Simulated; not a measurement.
# Ir2Si2Ho, PBE: a self-consistent calculation at fixed positions

Program: an electronic-structure code (development build), plane waves with its own PAW datasets. The cell is a known structure type with other elements put in, then strained and with its atoms displaced. It was generated, and needn't be a real material.

## Input

Lengths are in Å, energies in eV and positions fractional. Keys for the starting density, mixing and convergence are left out.

```yaml
crystal:
  lattice:
    - [0.072731, 4.2452, 0.056633]
    - [4.245854, 0.072731, 0.095499]
    - [2.049758, 2.094009, -4.718686]
  atoms:
    - { symbol: Ir, position: [0.800341, 0.281851, 0.449444] }
    - { symbol: Ir, position: [0.290097, 0.705543, 0.5409] }
    - { symbol: Si, position: [0.461349, 0.416468, 0.20403] }
    - { symbol: Si, position: [0.623641, 0.543436, 0.731864] }
    - { symbol: Ho, position: [0.014743, 0.022649, 0.026963] }
kpoints:
  mp_grid: { grid: [5, 5, 4], shift: [0.0, 0.5, 0.5] }
magnetization:
  spin_polarized: false
scf:
  occupations: { method: fermi_dirac }
  lower_state_search: "off"
hamiltonian:
  pseudopotentials: { kind: paw }
  xc: pbe
basis:
  ecutwfc: 420
```

## Result

- Free energy: -36461.2518 eV per cell, -7292.2504 eV per atom (its zero depends on the PAW datasets)
- Energy extrapolated to zero smearing: -36460.8974 eV per cell
- Valence electrons: 63
- k-points at the start of the run: 50
- Spin: not polarised

Electrons near each atom are the smooth valence density's integral over a sphere (radii in Å: Ir 1.40, Si 1.40, Ho 1.40). The spheres may overlap, only waves up to 11 Å⁻¹ are summed, and the values aren't ionic charges.

| Atom | Electrons |
|---|---|
| Ir 1 | 16.30 |
| Ir 2 | 16.25 |
| Si 3 | 3.88 |
| Si 4 | 4.78 |
| Ho 5 | 19.01 |

Long-wave Fourier components of the smooth valence density, as its integral over the cell times exp(-iG·r), in electrons:

| h k l | d, Å | Re | Im |
|---|---|---|---|
| 0 0 1 | 4.790 | -8.76 | -3.58 |
| 0 1 0 | 3.943 | 6.24 | -2.95 |
| 1 0 0 | 3.916 | 13.3 | -0.79 |
| 1 0 1 | 3.842 | 19.1 | -5.51 |
| 0 1 1 | 3.815 | 12.1 | -5.46 |
| 1 1 1 | 3.050 | -5.32 | -0.89 |
| 1 -1 0 | 2.950 | -2.92 | 6.01 |
| 1 1 0 | 2.634 | 29.0 | -7.05 |
| 0 1 -1 | 2.607 | 21.2 | 0.39 |
| 1 0 -1 | 2.583 | 7.52 | 2.38 |
| 1 -1 1 | 2.527 | 25.7 | -5.60 |
| 1 0 2 | 2.520 | 3.37 | -2.93 |
| 1 1 2 | 2.516 | 24.6 | -9.47 |
| 0 1 2 | 2.498 | 16.4 | -4.46 |

This state isn't known to be the ground state.
